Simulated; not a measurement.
# Ba2Ti2O6, PBE +U: a self-consistent calculation at fixed positions

Program: an electronic-structure code (development build), plane waves with its own PAW datasets. The cell matches entry 9014627 of the Crystallography Open Database, at 0.994 times its volume per atom.

## Input

Lengths are in Å, energies in eV and positions fractional. Keys for the starting density, mixing and convergence are left out.

```yaml
crystal:
  lattice:
    - [-3.97282941, -2.82996478, 2.83964584]
    - [0.0, 0.0, 5.67929169]
    - [-3.97282941, 2.82996478, 2.83964584]
  atoms:
    - { symbol: Ba, position: [0.0, 0.0, 0.0] }
    - { symbol: Ba, position: [0.5, 0.5, 0.5] }
    - { symbol: Ti, position: [0.25, 0.2643, 0.25] }
    - { symbol: Ti, position: [0.75, 0.7643, 0.75] }
    - { symbol: O, position: [0.0, 0.489, 0.0] }
    - { symbol: O, position: [0.5, 0.989, 0.5] }
    - { symbol: O, position: [0.4939, 0.49833, 0.0061] }
    - { symbol: O, position: [0.9939, 0.99833, 0.5061] }
    - { symbol: O, position: [0.0061, 0.49833, 0.4939] }
    - { symbol: O, position: [0.5061, 0.99833, 0.9939] }
kpoints:
  mp_grid: { grid: [4, 4, 4], shift: [0.0, 0.0, 0.0] }
magnetization:
  spin_polarized: true
scf:
  occupations: { method: fermi_dirac }
hamiltonian:
  pseudopotentials: { kind: paw }
  xc: pbe
  hubbard:
    projectors: all-electron-ortho-atomic
    sites: [{ species: Ti, l: d, u_eff: 4.95 }]
basis:
  ecutwfc: 420
```

## Result

- Free energy: -20310.5755 eV per cell, -2031.0575 eV per atom (its zero depends on the PAW datasets)
- Energy extrapolated to zero smearing: -20310.5755 eV per cell
- Valence electrons: 80
- k-points at the start of the run: 18
- Spin: collinear, with every site's spin moment under 0.01 μB

Electrons near each atom are the smooth valence density's integral over a sphere (radii in Å: Ba 1.40, Ti 1.40, O 0.95). The spheres may overlap, only waves up to 11 Å⁻¹ are summed, and the values aren't ionic charges.

| Atom | Electrons |
|---|---|
| Ba 1 | 7.46 |
| Ba 2 | 7.46 |
| Ti 3 | 11.66 |
| Ti 4 | 11.66 |
| O 5 | 5.74 |
| O 6 | 5.74 |
| O 7 | 5.74 |
| O 8 | 5.74 |
| O 9 | 5.74 |
| O 10 | 5.74 |

Long-wave Fourier components of the smooth valence density, as its integral over the cell times exp(-iG·r), in electrons:

| h k l | d, Å | Re | Im |
|---|---|---|---|
| 0 1 1 | 4.009 | -16.8 | 1.64 |
| 1 1 0 | 4.009 | -16.8 | 1.64 |
| 1 0 1 | 3.973 | -16.9 | 0.00 |
| 1 2 1 | 2.840 | 10.7 | -1.65 |
| 1 0 -1 | 2.830 | 10.9 | 0.00 |
| 0 1 -1 | 2.822 | 10.8 | -2.52 |
| 1 1 2 | 2.822 | 10.8 | -2.52 |
| 1 -1 0 | 2.822 | 10.8 | 2.52 |
| 2 1 1 | 2.822 | 10.8 | -2.52 |
| 0 2 0 | 2.310 | 14.4 | 3.38 |
| 2 2 2 | 2.310 | 14.4 | 3.38 |
| 0 0 2 | 2.305 | 14.2 | 0.00 |
| 2 0 0 | 2.305 | 14.2 | 0.00 |
| 0 2 2 | 2.005 | 29.5 | -0.56 |

This state isn't known to be the ground state.
